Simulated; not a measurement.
# Ho2Al2O2C2, r2SCAN +U: a self-consistent calculation at fixed positions

Program: an electronic-structure code (development build), plane waves with its own PAW datasets. The cell is a known structure type with other elements put in, then strained and with its atoms displaced. It was generated, and needn't be a real material.

## Input

Lengths are in Å, energies in eV and positions fractional. Keys for the starting density, mixing and convergence are left out.

```yaml
crystal:
  lattice:
    - [1.739925, 2.943679, -0.002145]
    - [-1.675216, 2.90632, -0.029025]
    - [0.061205, -2.005418, 10.424111]
  atoms:
    - { symbol: Ho, position: [0.020606, 0.986021, 0.004097] }
    - { symbol: Ho, position: [0.486747, 0.502032, 0.495139] }
    - { symbol: Al, position: [0.750892, 0.736139, 0.220822] }
    - { symbol: Al, position: [0.282135, 0.252594, 0.786332] }
    - { symbol: O, position: [0.207627, 0.195781, 0.60053] }
    - { symbol: O, position: [0.788519, 0.801013, 0.395145] }
    - { symbol: C, position: [0.617272, 0.634923, 0.851958] }
    - { symbol: C, position: [0.372907, 0.37177, 0.14142] }
kpoints:
  mp_grid: { grid: [6, 6, 2], shift: [0.5, 0.5, 0.0] }
magnetization:
  spin_polarized: false
scf:
  occupations: { method: fermi_dirac, width: 0.0281 }
hamiltonian:
  pseudopotentials: { kind: paw }
  xc: r2scan
  hubbard:
    projectors: all-electron-ortho-atomic
    sites: [{ species: Ho, l: f, u_eff: 7.47 }]
basis:
  ecutwfc: 500
```

## Result

- Free energy: -25382.8896 eV per cell, -3172.8612 eV per atom (its zero depends on the PAW datasets)
- Energy extrapolated to zero smearing: -25382.8896 eV per cell
- Valence electrons: 68
- k-points at the start of the run: 36
- Spin: not polarised

Electrons near each atom are the smooth valence density's integral over a sphere (radii in Å: Ho 1.40, Al 1.40, O 0.95, C 1.06). The spheres may overlap, only waves up to 11 Å⁻¹ are summed, and the values aren't ionic charges.

| Atom | Electrons |
|---|---|
| Ho 1 | 19.10 |
| Ho 2 | 19.09 |
| Al 3 | 2.88 |
| Al 4 | 2.75 |
| O 5 | 5.82 |
| O 6 | 5.87 |
| C 7 | 3.90 |
| C 8 | 3.90 |

Eigenvalues of the Hubbard occupation matrices (for one spin):

- Ho 1 4f: 0.02 0.02 1.00 1.00 1.00 1.00 1.00
- Ho 2 4f: 0.02 0.03 1.00 1.00 1.00 1.00 1.00

Long-wave Fourier components of the smooth valence density, as its integral over the cell times exp(-iG·r), in electrons:

| h k l | d, Å | Re | Im |
|---|---|---|---|
| 0 0 1 | 10.412 | -3.45 | -1.15 |
| 0 0 2 | 5.206 | 33.3 | 0.30 |
| 0 0 3 | 3.471 | -2.85 | -2.59 |
| 1 0 0 | 2.966 | -1.54 | -2.91 |
| 1 0 -1 | 2.920 | 19.0 | -0.59 |
| 1 1 -1 | 2.915 | -1.01 | -0.69 |
| 0 1 0 | 2.903 | -0.52 | 1.46 |
| 0 1 -1 | 2.881 | 18.7 | 0.87 |
| 1 1 0 | 2.869 | 17.8 | 0.25 |
| 1 0 1 | 2.790 | 24.7 | -0.76 |
| 1 1 -2 | 2.748 | 24.0 | 0.36 |
| 0 1 1 | 2.719 | 23.7 | 1.08 |
| 1 0 -2 | 2.679 | 12.0 | -1.37 |
| 0 1 -2 | 2.665 | 11.9 | 2.20 |

This state isn't known to be the ground state.
